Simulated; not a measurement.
# Ba3Cd2Sb4, a composed functional: a self-consistent calculation at fixed positions

Program: an electronic-structure code (development build), plane waves with its own PAW datasets. The cell is strained, with displaced atoms. It was generated, and needn't be a real material.

## Input

Lengths are in Å, energies in eV and positions fractional. Keys for the starting density, mixing and convergence are left out.

```yaml
crystal:
  lattice:
    - [-0.009784, 4.830252, 0.008678]
    - [8.760376, -2.433051, 0.15095]
    - [2.728284, -0.018521, -7.022872]
  atoms:
    - { symbol: Ba, position: [0.133514, 0.290153, 0.407228] }
    - { symbol: Ba, position: [0.847592, 0.712752, 0.608091] }
    - { symbol: Ba, position: [0.001691, 0.005435, 0.000439] }
    - { symbol: Cd, position: [0.3138, 0.655909, 0.980815] }
    - { symbol: Cd, position: [0.660403, 0.341753, 0.026374] }
    - { symbol: Sb, position: [0.210144, 0.420678, 0.803474] }
    - { symbol: Sb, position: [0.782612, 0.584669, 0.188738] }
    - { symbol: Sb, position: [0.494517, 0.003081, 0.684093] }
    - { symbol: Sb, position: [0.505406, 0.004481, 0.310786] }
kpoints:
  mp_grid: { grid: [3, 1, 2], shift: [0, 0, 0] }
magnetization:
  spin_polarized: false
scf:
  occupations: { method: fermi_dirac }
hamiltonian:
  pseudopotentials: { kind: paw }
  xc: { preset: r2scan0, exx: 0.191 }
basis:
  ecutwfc: 500
```

## Result

The hybrid ran on the mesh above. Its free energy and density were then corrected to a 4×3×3 mesh, by adding the change that an r2SCAN run showed between the two meshes.

- Free energy: -60434.7779 eV per cell, -6714.9753 eV per atom (its zero depends on the PAW datasets)
- Valence electrons: 130
- k-points at the start of the run: 4
- Spin: not polarised

Electrons near each atom are the smooth valence density's integral over a sphere (radii in Å: Ba 1.40, Cd 1.40, Sb 1.40). The spheres may overlap, only waves up to 11 Å⁻¹ are summed, and the values aren't ionic charges.

| Atom | Electrons |
|---|---|
| Ba 1 | 7.34 |
| Ba 2 | 7.34 |
| Ba 3 | 7.39 |
| Cd 4 | 18.78 |
| Cd 5 | 18.78 |
| Sb 6 | 13.26 |
| Sb 7 | 13.26 |
| Sb 8 | 13.20 |
| Sb 9 | 13.20 |

Long-wave Fourier components of the smooth valence density, as its integral over the cell times exp(-iG·r), in electrons:

| h k l | d, Å | Re | Im |
|---|---|---|---|
| 0 1 0 | 8.217 | -12.8 | -0.66 |
| 0 0 1 | 7.070 | 30.7 | -0.15 |
| 0 1 1 | 6.605 | -28.5 | 0.52 |
| 1 -1 0 | 4.637 | -19.5 | -0.83 |
| 1 0 0 | 4.631 | -20.0 | -0.74 |
| 0 1 -1 | 4.627 | -26.3 | 0.86 |
| 0 2 1 | 4.247 | -15.0 | -0.63 |
| 0 2 0 | 4.109 | 17.0 | -1.81 |
| 1 -1 -1 | 4.071 | 14.2 | -1.74 |
| 1 0 1 | 4.052 | 15.8 | 0.37 |
| 0 1 2 | 3.752 | -4.79 | 0.36 |
| 1 0 -1 | 3.717 | -23.4 | -2.02 |
| 1 -1 1 | 3.710 | -21.9 | -1.58 |
| 1 -2 0 | 3.628 | -9.01 | -0.20 |

This state isn't known to be the ground state.
